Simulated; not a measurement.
# F6TiI, a composed functional: a self-consistent calculation at fixed positions

Program: an electronic-structure code (development build), plane waves with its own PAW datasets. The cell is a known structure type with other elements put in, then strained and with its atoms displaced. It was generated, and needn't be a real material.

## Input

Lengths are in Å, energies in eV and positions fractional. Keys for the starting density, mixing and convergence are left out.

```yaml
crystal:
  lattice:
    - [5.428577, -0.007347, -0.002146]
    - [-2.594755, 4.731134, 0.017071]
    - [-0.130064, -3.105833, 5.038506]
  atoms:
    - { symbol: F, position: [0.563842, 0.409119, 0.673652] }
    - { symbol: F, position: [0.464486, 0.603039, 0.273915] }
    - { symbol: Ti, position: [0.489852, 0.983611, 0.492095] }
    - { symbol: F, position: [0.261852, 0.853236, 0.736016] }
    - { symbol: F, position: [0.760794, 0.175941, 0.264094] }
    - { symbol: F, position: [0.850222, 0.132152, 0.71685] }
    - { symbol: F, position: [0.1558, 0.928685, 0.240757] }
    - { symbol: I, position: [0.99713, 0.947465, 0.02902] }
kpoints:
  mp_grid: { grid: [4, 5, 4], shift: [0.5, 0.5, 0.5] }
magnetization:
  spin_polarized: false
scf:
  occupations: { method: fermi_dirac }
  lower_state_search: "off"
hamiltonian:
  pseudopotentials: { kind: paw }
  xc: { exchange: rpbe, correlation: pbe }
basis:
  ecutwfc: 420
```

## Result

- Free energy: -14885.7804 eV per cell, -1860.7226 eV per atom (its zero depends on the PAW datasets)
- Energy extrapolated to zero smearing: -14885.7163 eV per cell
- Valence electrons: 71
- k-points at the start of the run: 40
- Spin: not polarised

Electrons near each atom are the smooth valence density's integral over a sphere (radii in Å: F 0.96, Ti 1.40, I 1.40). The spheres may overlap, only waves up to 11 Å⁻¹ are summed, and the values aren't ionic charges.

| Atom | Electrons |
|---|---|
| F 1 | 6.72 |
| F 2 | 6.72 |
| Ti 3 | 11.65 |
| F 4 | 6.67 |
| F 5 | 6.65 |
| F 6 | 6.68 |
| F 7 | 7.09 |
| I 8 | 16.23 |

Long-wave Fourier components of the smooth valence density, as its integral over the cell times exp(-iG·r), in electrons:

| h k l | d, Å | Re | Im |
|---|---|---|---|
| 0 0 1 | 5.049 | -2.16 | -3.45 |
| 1 0 0 | 4.534 | -1.06 | 0.83 |
| 0 1 -1 | 4.497 | 0.92 | 8.11 |
| 1 -1 0 | 4.472 | -0.18 | -4.03 |
| 1 0 -1 | 4.033 | 24.4 | 0.03 |
| 0 1 0 | 4.033 | 25.8 | 2.51 |
| 1 -1 1 | 3.941 | 22.0 | -8.35 |
| 1 -1 -1 | 2.961 | 12.7 | 0.64 |
| 1 0 1 | 2.958 | 18.4 | -2.59 |
| 0 1 -2 | 2.938 | 10.8 | 6.53 |
| 1 1 -1 | 2.754 | 10.5 | 5.48 |
| 2 -1 0 | 2.713 | -1.74 | -3.10 |
| 1 -2 1 | 2.697 | -7.21 | -12.8 |
| 0 1 1 | 2.565 | 6.68 | 1.84 |

This state isn't known to be the ground state.
